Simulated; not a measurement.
# BNBe3, a composed functional: a self-consistent calculation at fixed positions

Program: an electronic-structure code (development build), plane waves with its own PAW datasets. The cell is a known structure type with other elements put in, at an estimated volume. It was generated, and needn't be a real material.

## Input

Lengths are in Å, energies in eV and positions fractional. Keys for the starting density, mixing and convergence are left out.

```yaml
crystal:
  lattice:
    - [3.285781, 0.0, 0.0]
    - [0.0, 3.285781, 0.0]
    - [0.0, 0.0, 3.285781]
  atoms:
    - { symbol: B, position: [0.0, 0.0, 0.0] }
    - { symbol: "N", position: [0.5, 0.5, 0.5] }
    - { symbol: Be, position: [0.5, 0.5, 0.0] }
    - { symbol: Be, position: [0.0, 0.5, 0.5] }
    - { symbol: Be, position: [0.5, 0.0, 0.5] }
kpoints:
  mp_grid: { grid: [6, 6, 6], shift: [0.5, 0.5, 0.5] }
magnetization:
  spin_polarized: false
scf:
  occupations: { method: fermi_dirac, width: 0.0573 }
  lower_state_search: "off"
hamiltonian:
  pseudopotentials: { kind: paw }
  xc:
    exchange: { pbe: { weight: 1.0, kappa: 1.039, mu: 0.1026 } }
    correlation: pbe
basis:
  ecutwfc: 420
```

## Result

- Free energy: -794.8215 eV per cell, -158.9643 eV per atom (its zero depends on the PAW datasets)
- Energy extrapolated to zero smearing: -794.8158 eV per cell
- Valence electrons: 14
- k-points at the start of the run: 10
- Spin: not polarised

Electrons near each atom are the smooth valence density's integral over a sphere (radii in Å: B 1.15, N 1.02, Be 1.31). The spheres may overlap, only waves up to 11 Å⁻¹ are summed, and the values aren't ionic charges.

| Atom | Electrons |
|---|---|
| B 1 | 2.61 |
| N 2 | 5.44 |
| Be 3 | 3.45 |
| Be 4 | 3.45 |
| Be 5 | 3.45 |

Long-wave Fourier components of the smooth valence density, as its integral over the cell times exp(-iG·r), in electrons:

| h k l | d, Å | Re | Im |
|---|---|---|---|
| 0 0 1 | 3.286 | -2.82 | 0.00 |
| 0 1 0 | 3.286 | -2.82 | 0.00 |
| 1 0 0 | 3.286 | -2.82 | 0.00 |
| 0 1 1 | 2.323 | 3.24 | 0.00 |
| 0 1 -1 | 2.323 | 3.24 | 0.00 |
| 1 0 1 | 2.323 | 3.24 | 0.00 |
| 1 0 -1 | 2.323 | 3.24 | 0.00 |
| 1 1 0 | 2.323 | 3.24 | 0.00 |
| 1 -1 0 | 2.323 | 3.24 | 0.00 |
| 1 1 1 | 1.897 | -1.60 | 0.00 |
| 1 1 -1 | 1.897 | -1.60 | 0.00 |
| 1 -1 1 | 1.897 | -1.60 | 0.00 |
| 1 -1 -1 | 1.897 | -1.60 | 0.00 |
| 0 0 2 | 1.643 | 1.43 | 0.00 |

This state isn't known to be the ground state.
